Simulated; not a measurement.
# Si3LaBa4N6, r2SCAN: a self-consistent calculation at fixed positions

Program: an electronic-structure code (development build), plane waves with its own PAW datasets. The cell is a known structure type with other elements put in, at an estimated volume. It was generated, and needn't be a real material.

## Input

Lengths are in Å, energies in eV and positions fractional. Keys for the starting density, mixing and convergence are left out.

```yaml
crystal:
  lattice:
    - [-4.211477, 4.211477, 4.211477]
    - [4.211477, -4.211477, 4.211477]
    - [4.211477, 4.211477, -4.211477]
  atoms:
    - { symbol: Si, position: [0.0, 0.5, 0.5] }
    - { symbol: Si, position: [0.5, 0.0, 0.5] }
    - { symbol: Si, position: [0.5, 0.5, 0.0] }
    - { symbol: La, position: [0.0, 0.0, 0.0] }
    - { symbol: Ba, position: [0.5, 0.5, 0.5] }
    - { symbol: Ba, position: [0.5, 0.0, 0.0] }
    - { symbol: Ba, position: [0.0, 0.0, 0.5] }
    - { symbol: Ba, position: [0.0, 0.5, 0.0] }
    - { symbol: "N", position: [0.0, 0.3311, 0.3311] }
    - { symbol: "N", position: [0.3311, 0.0, 0.3311] }
    - { symbol: "N", position: [0.0, 0.6689, 0.6689] }
    - { symbol: "N", position: [0.6689, 0.0, 0.6689] }
    - { symbol: "N", position: [0.3311, 0.3311, 0.0] }
    - { symbol: "N", position: [0.6689, 0.6689, 0.0] }
kpoints:
  mp_grid: { grid: [3, 3, 3], shift: [0.5, 0.5, 0.5] }
magnetization:
  spin_polarized: false
scf:
  occupations: { method: fermi_dirac, width: 0.1077 }
  lower_state_search: "off"
hamiltonian:
  pseudopotentials: { kind: paw }
  xc: r2scan
basis:
  ecutwfc: 500
```

## Result

- Free energy: -34350.3501 eV per cell, -2453.5964 eV per atom (its zero depends on the PAW datasets)
- Energy extrapolated to zero smearing: -34350.2140 eV per cell
- Valence electrons: 93
- k-points at the start of the run: 4
- Spin: not polarised

Electrons near each atom are the smooth valence density's integral over a sphere (radii in Å: Si 1.40, La 1.40, Ba 1.40, N 1.02). The spheres may overlap, only waves up to 11 Å⁻¹ are summed, and the values aren't ionic charges.

| Atom | Electrons |
|---|---|
| Si 1 | 6.57 |
| Si 2 | 6.57 |
| Si 3 | 6.57 |
| La 4 | 8.20 |
| Ba 5 | 7.37 |
| Ba 6 | 7.37 |
| Ba 7 | 7.37 |
| Ba 8 | 7.37 |
| N 9 | 5.16 |
| N 10 | 5.16 |
| N 11 | 5.16 |
| N 12 | 5.16 |
| N 13 | 5.16 |
| N 14 | 5.16 |

Long-wave Fourier components of the smooth valence density, as its integral over the cell times exp(-iG·r), in electrons:

| h k l | d, Å | Re | Im |
|---|---|---|---|
| 0 1 -1 | 5.956 | 5.48 | 0.00 |
| 1 0 0 | 5.956 | 5.48 | 0.00 |
| 0 0 1 | 5.956 | 5.48 | 0.00 |
| 0 1 0 | 5.956 | 5.48 | 0.00 |
| 1 0 -1 | 5.956 | 5.48 | 0.00 |
| 1 -1 0 | 5.956 | 5.48 | 0.00 |
| 1 1 -1 | 4.212 | 3.17 | 0.00 |
| 1 -1 1 | 4.212 | 3.17 | 0.00 |
| 1 -1 -1 | 4.212 | 3.17 | 0.00 |
| 1 0 1 | 3.439 | -8.28 | 0.00 |
| 1 1 0 | 3.439 | -8.28 | 0.00 |
| 0 1 1 | 3.439 | -8.28 | 0.00 |
| 0 1 -2 | 3.439 | -8.28 | 0.00 |
| 0 2 -1 | 3.439 | -8.28 | 0.00 |

This state isn't known to be the ground state.
